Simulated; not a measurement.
# Mg7O7, r2SCAN: a self-consistent calculation at fixed positions

Program: an electronic-structure code (development build), plane waves with its own PAW datasets. The cell is a slab in vacuum. It was generated, and needn't be a real material.

## Input

Lengths are in Å, energies in eV and positions fractional. Keys for the starting density, mixing and convergence are left out.

```yaml
crystal:
  lattice:
    - [3.02662, 0.0, 0.0]
    - [-1.534198, 2.629919, 0.0]
    - [0.0, 0.0, 31.831616]
  atoms:
    - { symbol: Mg, position: [0.882983, 0.936729, 0.021926] }
    - { symbol: Mg, position: [0.597544, 0.413447, 0.104596] }
    - { symbol: Mg, position: [0.225487, 0.676178, 0.175383] }
    - { symbol: Mg, position: [0.893832, 0.122905, 0.257835] }
    - { symbol: Mg, position: [0.552747, 0.346911, 0.336338] }
    - { symbol: Mg, position: [0.242435, 0.730958, 0.413435] }
    - { symbol: Mg, position: [0.929637, 0.080767, 0.493644] }
    - { symbol: O, position: [0.153248, 0.62449, 0.056535] }
    - { symbol: O, position: [0.873976, 0.996028, 0.14505] }
    - { symbol: O, position: [0.63261, 0.443403, 0.221449] }
    - { symbol: O, position: [0.211219, 0.782451, 0.295734] }
    - { symbol: O, position: [0.83684, 0.996617, 0.37007] }
    - { symbol: O, position: [0.533924, 0.363618, 0.444407] }
    - { symbol: O, position: [0.193931, 0.685398, 0.528812] }
kpoints:
  mp_grid: { grid: [7, 7, 1], shift: [0.5, 0.0, 0.0] }
magnetization:
  spin_polarized: false
scf:
  occupations: { method: fermi_dirac }
  lower_state_search: "off"
hamiltonian:
  pseudopotentials: { kind: paw }
  xc: r2scan
basis:
  ecutwfc: 500
```

## Result

- Free energy: -17479.9545 eV per cell, -1248.5682 eV per atom (its zero depends on the PAW datasets)
- Energy extrapolated to zero smearing: -17479.8743 eV per cell
- Valence electrons: 112
- k-points at the start of the run: 25
- Spin: not polarised

Electrons near each atom are the smooth valence density's integral over a sphere (radii in Å: Mg 1.40, O 0.95). The spheres may overlap, only waves up to 11 Å⁻¹ are summed, and the values aren't ionic charges.

| Atom | Electrons |
|---|---|
| Mg 1 | 9.41 |
| Mg 2 | 9.37 |
| Mg 3 | 9.77 |
| Mg 4 | 9.73 |
| Mg 5 | 9.81 |
| Mg 6 | 9.81 |
| Mg 7 | 9.41 |
| O 8 | 5.77 |
| O 9 | 5.84 |
| O 10 | 5.77 |
| O 11 | 5.79 |
| O 12 | 5.80 |
| O 13 | 5.78 |
| O 14 | 5.48 |

Long-wave Fourier components of the smooth valence density, as its integral over the cell times exp(-iG·r), in electrons:

| h k l | d, Å | Re | Im |
|---|---|---|---|
| 0 0 1 | 31.832 | -8.88 | -64.1 |
| 0 0 2 | 15.916 | 8.24 | -1.75 |
| 0 0 3 | 10.611 | -6.81 | -17.1 |
| 0 0 4 | 7.958 | 6.93 | -4.21 |
| 0 0 5 | 6.366 | -4.26 | -5.00 |
| 0 0 6 | 5.305 | 7.83 | -6.09 |
| 0 0 7 | 4.547 | 0.09 | -2.66 |
| 0 0 8 | 3.979 | 5.96 | -12.0 |
| 0 0 9 | 3.537 | -2.84 | -3.60 |
| 0 0 10 | 3.183 | -1.32 | -11.1 |
| 0 0 11 | 2.894 | -2.76 | 6.39 |
| 0 0 12 | 2.653 | 12.5 | -13.8 |
| 1 -1 0 | 2.632 | -0.61 | 2.24 |
| 0 1 0 | 2.630 | 1.43 | 4.68 |

This state isn't known to be the ground state.
